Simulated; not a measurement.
# CsZn4As3, PBE0: a self-consistent calculation at fixed positions

Program: an electronic-structure code (development build), plane waves with its own PAW datasets. The cell is strained, with displaced atoms. It was generated, and needn't be a real material.

## Input

Lengths are in Å, energies in eV and positions fractional. Keys for the starting density, mixing and convergence are left out.

```yaml
crystal:
  lattice:
    - [4.249528, -0.012282, -0.003341]
    - [-0.012282, 4.195541, -0.025212]
    - [-0.008451, -0.063776, 10.792617]
  atoms:
    - { symbol: Cs, position: [0.993992, 0.988591, 0.492978] }
    - { symbol: Zn, position: [0.022679, 0.498157, 0.153105] }
    - { symbol: Zn, position: [0.508301, 0.988938, 0.161053] }
    - { symbol: Zn, position: [0.992725, 0.497771, 0.842374] }
    - { symbol: Zn, position: [0.502675, 0.995185, 0.843581] }
    - { symbol: As, position: [0.494757, 0.49176, 0.288598] }
    - { symbol: As, position: [0.475262, 0.515589, 0.717448] }
    - { symbol: As, position: [0.005237, 0.005763, 0.996298] }
kpoints:
  mp_grid: { grid: [3, 3, 1], shift: [0, 0, 0] }
magnetization:
  spin_polarized: false
scf:
  occupations: { method: fermi_dirac, width: 0.0322 }
hamiltonian:
  pseudopotentials: { kind: paw }
  xc: pbe0
basis:
  ecutwfc: 420
```

## Result

The hybrid ran on the mesh above. Its free energy and density were then corrected to a 4×4×2 mesh, by adding the change that a PBE run showed between the two meshes.

- Free energy: -33525.2724 eV per cell, -4190.6591 eV per atom (its zero depends on the PAW datasets)
- Valence electrons: 102
- k-points at the start of the run: 5
- Spin: not polarised

Electrons near each atom are the smooth valence density's integral over a sphere (radii in Å: Cs 1.40, Zn 1.40, As 1.40). The spheres may overlap, only waves up to 11 Å⁻¹ are summed, and the values aren't ionic charges.

| Atom | Electrons |
|---|---|
| Cs 1 | 6.73 |
| Zn 2 | 11.14 |
| Zn 3 | 11.14 |
| Zn 4 | 11.19 |
| Zn 5 | 11.20 |
| As 6 | 14.17 |
| As 7 | 14.20 |
| As 8 | 14.21 |

Long-wave Fourier components of the smooth valence density, as its integral over the cell times exp(-iG·r), in electrons:

| h k l | d, Å | Re | Im |
|---|---|---|---|
| 0 0 1 | 10.792 | 25.5 | 0.11 |
| 0 0 2 | 5.396 | -21.0 | 2.08 |
| 1 0 0 | 4.250 | -7.28 | -2.78 |
| 0 1 0 | 4.195 | -7.30 | 1.20 |
| 1 0 -1 | 3.956 | 12.4 | -0.73 |
| 1 0 1 | 3.952 | 12.9 | 0.17 |
| 0 1 -1 | 3.926 | 13.4 | -0.20 |
| 0 1 1 | 3.895 | 10.7 | -0.74 |
| 0 0 3 | 3.597 | -14.9 | -0.51 |
| 1 0 -2 | 3.341 | 36.2 | 1.96 |
| 1 0 2 | 3.336 | 32.7 | 1.35 |
| 0 1 -2 | 3.331 | 32.1 | -1.38 |
| 0 1 2 | 3.293 | 33.8 | -0.42 |
| 1 -1 0 | 2.994 | -0.52 | 4.75 |

This state isn't known to be the ground state.
